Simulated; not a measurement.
# Mn2C2O6, r2SCAN +U: a self-consistent calculation at fixed positions

Program: an electronic-structure code (development build), plane waves with its own PAW datasets. The cell is a slab in vacuum. It was generated, and needn't be a real material.

## Input

Lengths are in Å, energies in eV and positions fractional. Keys for the starting density, mixing and convergence are left out.

```yaml
crystal:
  lattice:
    - [4.739809, 0.0, 0.0]
    - [-2.464135, 4.009186, 0.0]
    - [0.0, 0.0, 20.84792612]
  atoms:
    - { symbol: Mn, position: [0.757555, 0.297915, 0.59228559], spin: 4.5 }
    - { symbol: Mn, position: [0.395222, 0.626584, 0.46943129], spin: 4.5 }
    - { symbol: C, position: [0.069276, 0.957604, 0.53001571], spin: 0.0 }
    - { symbol: C, position: [0.715463, 0.288037, 0.40792754], spin: 0.0 }
    - { symbol: O, position: [0.346368, 0.964032, 0.53048026], spin: 0.0 }
    - { symbol: O, position: [0.074016, 0.2307, 0.53071009], spin: 0.0 }
    - { symbol: O, position: [0.804774, 0.691958, 0.53113633], spin: 0.0 }
    - { symbol: O, position: [0.44789, 0.289065, 0.40771442], spin: 0.0 }
    - { symbol: O, position: [0.714066, 0.022781, 0.40820612], spin: 0.0 }
    - { symbol: O, position: [0.982444, 0.56305, 0.40814762], spin: 0.0 }
kpoints:
  mp_grid: { grid: [5, 5, 1], shift: [0.0, 0.5, 0.0] }
magnetization:
  spin_polarized: true
scf:
  occupations: { method: fermi_dirac }
hamiltonian:
  pseudopotentials: { kind: paw }
  xc: r2scan
  hubbard:
    projectors: all-electron-ortho-atomic
    sites: [{ species: Mn, l: d, u_eff: 6.8 }]
efield:
  axis: 3
  dipole_correction: true
basis:
  ecutwfc: 500
```

## Result

- Free energy: -11718.4018 eV per cell, -1171.8402 eV per atom (its zero depends on the PAW datasets)
- Energy extrapolated to zero smearing: -11718.3768 eV per cell
- Valence electrons: 74
- k-points at the start of the run: 13
- Spin: collinear
- Total spin moment of the cell: about 10.0 μB

Electrons near each atom are the smooth valence density's integral over a sphere (radii in Å: Mn 1.40, C 1.06, O 0.95). The spheres may overlap, only waves up to 11 Å⁻¹ are summed, and the values aren't ionic charges. The spin moments are the program's own, from other spheres that don't overlap.

| Atom | Electrons | Spin moment, μB |
|---|---|---|
| Mn 1 | 13.76 | 4.32 |
| Mn 2 | 14.08 | 4.25 |
| C 3 | 6.23 | 0.02 |
| C 4 | 6.35 | 0.02 |
| O 5 | 6.02 | 0.02 |
| O 6 | 6.07 | 0.02 |
| O 7 | 6.12 | 0.02 |
| O 8 | 5.93 | -0.16 |
| O 9 | 5.99 | -0.12 |
| O 10 | 5.96 | -0.16 |

Long-wave Fourier components of the smooth valence density, as the integral over the cell of the density times exp(-iG·r), in electrons:

| h k l | d, Å | Re | Im |
|---|---|---|---|
| 0 0 1 | 20.848 | -66.7 | -2.56 |
| 0 0 2 | 10.424 | 47.3 | 3.89 |
| 0 0 3 | 6.949 | -22.9 | -3.15 |
| 0 0 4 | 5.212 | 1.32 | 0.33 |
| 0 0 5 | 4.170 | 11.9 | 3.61 |
| 1 -1 0 | 4.122 | -11.0 | 1.42 |
| 1 -1 1 | 4.044 | 11.2 | -4.71 |
| 1 -1 -1 | 4.044 | 5.35 | 0.15 |
| 1 0 0 | 4.038 | -4.48 | 8.16 |
| 0 1 0 | 4.009 | -6.93 | -7.49 |
| 1 0 1 | 3.964 | 0.42 | -1.42 |
| 1 0 -1 | 3.964 | 8.09 | -9.27 |
| 0 1 1 | 3.937 | 10.1 | 6.40 |
| 0 1 -1 | 3.937 | 1.97 | 3.19 |

This state isn't known to be the ground state.
